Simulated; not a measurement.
# Cu2O4H4, r2SCAN: a self-consistent calculation at fixed positions

Program: an electronic-structure code (development build), plane waves with its own PAW datasets. The cell is strained, with displaced atoms. It was generated, and needn't be a real material.

## Input

Lengths are in Å, energies in eV and positions fractional. Keys for the starting density, mixing and convergence are left out.

```yaml
crystal:
  lattice:
    - [2.92912, 0.007351, 0.026711]
    - [1.451348, -5.259362, 0.063504]
    - [-0.047641, 0.049769, -5.258639]
  atoms:
    - { symbol: Cu, position: [0.187239, 0.636215, 0.755065] }
    - { symbol: Cu, position: [0.819388, 0.366528, 0.247664] }
    - { symbol: O, position: [0.566269, 0.882942, 0.749691] }
    - { symbol: O, position: [0.441593, 0.115698, 0.246148] }
    - { symbol: O, position: [0.800509, 0.400068, 0.804412] }
    - { symbol: O, position: [0.19914, 0.595645, 0.303978] }
    - { symbol: H, position: [0.52237, 0.990073, 0.589986] }
    - { symbol: H, position: [0.497191, 0.008791, 0.092538] }
    - { symbol: H, position: [0.900819, 0.19958, 0.804566] }
    - { symbol: H, position: [0.108645, 0.791581, 0.308263] }
kpoints:
  mp_grid: { grid: [6, 4, 4], shift: [0.5, 0.5, 0.0] }
magnetization:
  spin_polarized: false
scf:
  occupations: { method: cold, width: 0.0628 }
  lower_state_search: "off"
hamiltonian:
  pseudopotentials: { kind: paw }
  xc: r2scan
basis:
  ecutwfc: 500
```

## Result

- Free energy: -15597.9299 eV per cell, -1559.7930 eV per atom (its zero depends on the PAW datasets)
- Energy extrapolated to zero smearing: -15597.9289 eV per cell
- Valence electrons: 66
- k-points at the start of the run: 48
- Spin: not polarised

Electrons near each atom are the smooth valence density's integral over a sphere (radii in Å: Cu 1.40, O 0.95, H 0.66). The spheres may overlap, only waves up to 11 Å⁻¹ are summed, and the values aren't ionic charges.

| Atom | Electrons |
|---|---|
| Cu 1 | 19.00 |
| Cu 2 | 19.05 |
| O 3 | 5.83 |
| O 4 | 5.86 |
| O 5 | 5.79 |
| O 6 | 5.82 |
| H 7 | 0.92 |
| H 8 | 1.04 |
| H 9 | 0.84 |
| H 10 | 0.89 |

Long-wave Fourier components of the smooth valence density, as the integral over the cell of the density times exp(-iG·r), in electrons:

| h k l | d, Å | Re | Im |
|---|---|---|---|
| 0 1 0 | 5.262 | -21.6 | 0.12 |
| 0 0 1 | 5.257 | 0.91 | -0.01 |
| 0 1 -1 | 3.755 | 23.4 | -2.60 |
| 0 1 1 | 3.684 | -24.0 | -2.04 |
| 1 0 0 | 2.825 | 5.87 | -0.01 |
| 1 1 0 | 2.818 | 5.97 | -0.08 |
| 0 2 0 | 2.631 | 0.42 | 0.09 |
| 0 0 2 | 2.629 | -41.8 | 5.09 |
| 1 1 -1 | 2.507 | 14.2 | -3.17 |
| 1 0 -1 | 2.502 | -13.6 | 2.71 |
| 1 0 1 | 2.476 | 13.9 | 1.87 |
| 1 1 1 | 2.460 | -13.7 | -1.60 |
| 0 2 -1 | 2.371 | -11.9 | 2.46 |
| 0 1 -2 | 2.370 | 17.1 | 4.64 |

This state isn't known to be the ground state.
